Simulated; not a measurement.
# LaRbO2, a composed functional with spin-orbit coupling: a self-consistent calculation at fixed positions

Program: an electronic-structure code (development build), plane waves with its own PAW datasets. The cell is strained, with displaced atoms. It was generated, and needn't be a real material.

## Input

Lengths are in Å, energies in eV and positions fractional. Keys for the starting density, mixing and convergence are left out.

```yaml
crystal:
  lattice:
    - [3.535612, -0.008564, -0.118562]
    - [-1.775223, 3.254332, 0.11049]
    - [-0.202647, -2.063163, 6.71721]
  atoms:
    - { symbol: La, position: [0.513836, 0.974213, 0.532457] }
    - { symbol: Rb, position: [0.032169, 0.012156, 0.986651] }
    - { symbol: O, position: [0.219461, 0.434649, 0.699003] }
    - { symbol: O, position: [0.84159, 0.601231, 0.349755] }
kpoints:
  mp_grid: { grid: [4, 4, 2], shift: [0, 0, 0] }
magnetization:
  noncollinear: true
  spin_orbit: true
scf:
  occupations: { method: methfessel_paxton, width: 0.0249 }
hamiltonian:
  pseudopotentials: { kind: paw_fr }
  xc:
    exchange: pbe
    correlation: pbe
    exx: { coeff: 0.163, omega: 0.193 }
basis:
  ecutwfc: 420
```

## Result

The hybrid ran on the mesh above. Its free energy and density were then corrected to a 6×6×3 mesh, by adding the change that a PBE run showed between the two meshes.

- Free energy: -10661.8964 eV per cell, -2665.4741 eV per atom (its zero depends on the PAW datasets)
- Valence electrons: 32
- k-points at the start of the run: 20
- Spin: spinor wavefunctions, with every site's spin moment under 0.01 μB

Electrons near each atom are the smooth valence density's integral over a sphere (radii in Å: La 1.40, Rb 1.40, O 0.95). The spheres may overlap, only waves up to 11 Å⁻¹ are summed, and the values aren't ionic charges.

| Atom | Electrons |
|---|---|
| La 1 | 8.42 |
| Rb 2 | 7.50 |
| O 3 | 5.72 |
| O 4 | 5.67 |

Long-wave Fourier components of the smooth valence density, as the integral over the cell of the density times exp(-iG·r), in electrons:

| h k l | d, Å | Re | Im |
|---|---|---|---|
| 0 0 1 | 6.738 | -6.45 | 3.16 |
| 0 0 2 | 3.369 | 3.57 | 0.59 |
| 0 1 -1 | 3.192 | -0.23 | -2.34 |
| 0 1 0 | 3.121 | 0.48 | 1.29 |
| 1 -1 0 | 3.103 | 1.50 | 0.43 |
| 1 0 0 | 3.043 | 3.48 | -1.18 |
| 1 0 -1 | 2.997 | -1.15 | -0.34 |
| 1 -1 1 | 2.912 | -0.82 | 0.08 |
| 1 -1 -1 | 2.735 | 14.2 | -0.38 |
| 0 1 -2 | 2.695 | 14.0 | 2.48 |
| 1 0 1 | 2.594 | 11.4 | -3.14 |
| 0 1 1 | 2.571 | 6.83 | -1.65 |
| 1 0 -2 | 2.510 | 4.42 | -1.56 |
| 1 -1 2 | 2.383 | 5.87 | -0.39 |

This state isn't known to be the ground state.
